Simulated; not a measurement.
# Tl3, a composed functional: a self-consistent calculation at fixed positions

Program: an electronic-structure code (development build), plane waves with its own PAW datasets. The cell is a crystal's, with a point defect. It was generated, and needn't be a real material.

## Input

Lengths are in Å, energies in eV and positions fractional. Keys for the starting density, mixing and convergence are left out.

```yaml
crystal:
  lattice:
    - [4.607144, -0.204525, -0.02408]
    - [-0.204525, 4.539076, 0.056818]
    - [-0.02408, 0.056818, 4.761285]
  atoms:
    - { symbol: Tl, position: [0.998391, 0.500091, 0.496376] }
    - { symbol: Tl, position: [0.485168, 0.998685, 0.482243] }
    - { symbol: Tl, position: [0.492301, 0.505932, 0.000562] }
kpoints:
  mp_grid: { grid: [2, 2, 2], shift: [0, 0, 0] }
magnetization:
  spin_polarized: false
scf:
  occupations: { method: gaussian, width: 0.0338 }
hamiltonian:
  pseudopotentials: { kind: paw }
  xc: { exchange: pbesol, correlation: pbesol, exx: { coeff: 0.18 } }
basis:
  ecutwfc: 420
```

## Result

The hybrid ran on the mesh above. Its free energy and density were then corrected to a 4×4×4 mesh, by adding the change that a PBEsol run showed between the two meshes.

- Free energy: -33976.3753 eV per cell, -11325.4584 eV per atom (its zero depends on the PAW datasets)
- Valence electrons: 39
- k-points at the start of the run: 8
- Spin: not polarised

Electrons near each atom are the smooth valence density's integral over a sphere (radii in Å: Tl 1.40). The spheres may overlap, only waves up to 11 Å⁻¹ are summed, and the values aren't ionic charges.

| Atom | Electrons |
|---|---|
| Tl 1 | 11.25 |
| Tl 2 | 11.27 |
| Tl 3 | 11.24 |

Long-wave Fourier components of the smooth valence density, as its integral over the cell times exp(-iG·r), in electrons:

| h k l | d, Å | Re | Im |
|---|---|---|---|
| 0 0 1 | 4.760 | -9.72 | -1.34 |
| 1 0 0 | 4.593 | -9.57 | -1.26 |
| 0 1 0 | 4.525 | -9.50 | 0.44 |
| 1 -1 0 | 3.377 | -7.76 | -0.08 |
| 1 0 -1 | 3.320 | -7.58 | -0.44 |
| 0 1 1 | 3.319 | -7.55 | -0.43 |
| 1 0 1 | 3.291 | -7.68 | 0.95 |
| 0 1 -1 | 3.241 | -7.37 | 0.84 |
| 1 1 0 | 3.089 | -6.99 | -0.71 |
| 1 -1 -1 | 2.786 | 19.0 | 0.32 |
| 1 -1 1 | 2.724 | 18.3 | 1.92 |
| 1 1 1 | 2.603 | 17.3 | 1.46 |
| 1 1 -1 | 2.579 | 17.2 | -0.05 |
| 0 0 2 | 2.380 | 15.3 | 1.34 |

This state isn't known to be the ground state.
